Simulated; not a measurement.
# C5Sc2Al6, r2SCAN: a self-consistent calculation at fixed positions

Program: an electronic-structure code (development build), plane waves with its own PAW datasets. The cell is a crystal's, with a point defect. It was generated, and needn't be a real material.

## Input

Lengths are in Å, energies in eV and positions fractional. Keys for the starting density, mixing and convergence are left out.

```yaml
crystal:
  lattice:
    - [3.33958, 0.001758, 0.002737]
    - [-1.668267, 2.893798, 0.002168]
    - [0.013687, 0.020421, 16.694787]
  atoms:
    - { symbol: C, position: [0.286592, 0.678129, 0.247941] }
    - { symbol: C, position: [0.620081, 0.329179, 0.752182] }
    - { symbol: C, position: [0.307683, 0.685097, 0.593079] }
    - { symbol: C, position: [0.661698, 0.352267, 0.10173] }
    - { symbol: C, position: [0.287286, 0.624772, 0.907483] }
    - { symbol: Sc, position: [0.029851, 0.028213, 0.997796] }
    - { symbol: Sc, position: [0.026409, 0.01518, 0.498848] }
    - { symbol: Al, position: [0.298294, 0.564903, 0.126629] }
    - { symbol: Al, position: [0.617423, 0.312526, 0.63308] }
    - { symbol: Al, position: [0.342584, 0.669135, 0.373998] }
    - { symbol: Al, position: [0.629638, 0.325489, 0.863764] }
    - { symbol: Al, position: [0.340173, 0.652218, 0.751526] }
    - { symbol: Al, position: [0.670234, 0.314717, 0.247925] }
kpoints:
  mp_grid: { grid: [6, 6, 1], shift: [0.0, 0.0, 0.5] }
magnetization:
  spin_polarized: false
scf:
  occupations: { method: fermi_dirac, width: 0.03 }
  lower_state_search: "off"
hamiltonian:
  pseudopotentials: { kind: paw }
  xc: r2scan
basis:
  ecutwfc: 500
```

## Result

- Free energy: -8784.4037 eV per cell, -675.7234 eV per atom (its zero depends on the PAW datasets)
- Energy extrapolated to zero smearing: -8784.3947 eV per cell
- Valence electrons: 60
- k-points at the start of the run: 20
- Spin: not polarised

Electrons near each atom are the smooth valence density's integral over a sphere (radii in Å: C 1.06, Sc 1.40, Al 1.40). The spheres may overlap, only waves up to 11 Å⁻¹ are summed, and the values aren't ionic charges.

| Atom | Electrons |
|---|---|
| C 1 | 4.17 |
| C 2 | 4.34 |
| C 3 | 3.90 |
| C 4 | 4.03 |
| C 5 | 3.91 |
| Sc 6 | 9.66 |
| Sc 7 | 9.63 |
| Al 8 | 3.33 |
| Al 9 | 2.99 |
| Al 10 | 2.17 |
| Al 11 | 3.14 |
| Al 12 | 3.18 |
| Al 13 | 3.14 |

Long-wave Fourier components of the smooth valence density, as its integral over the cell times exp(-iG·r), in electrons:

| h k l | d, Å | Re | Im |
|---|---|---|---|
| 0 0 1 | 16.695 | 3.29 | 2.25 |
| 0 0 2 | 8.347 | 11.1 | -3.23 |
| 0 0 3 | 5.565 | -1.70 | 3.31 |
| 0 0 4 | 4.174 | 12.8 | -1.07 |
| 0 0 5 | 3.339 | -2.15 | 1.36 |
| 0 1 0 | 2.895 | 4.25 | 0.05 |
| 1 0 0 | 2.894 | 5.52 | -5.59 |
| 1 -1 0 | 2.892 | 4.88 | 0.07 |
| 0 1 1 | 2.853 | -0.75 | -3.22 |
| 1 0 1 | 2.853 | -1.34 | -0.12 |
| 0 1 -1 | 2.851 | -3.44 | -2.00 |
| 1 0 -1 | 2.850 | -0.19 | 2.94 |
| 1 -1 1 | 2.849 | 0.77 | -0.88 |
| 1 -1 -1 | 2.849 | -1.18 | -1.38 |

This state isn't known to be the ground state.
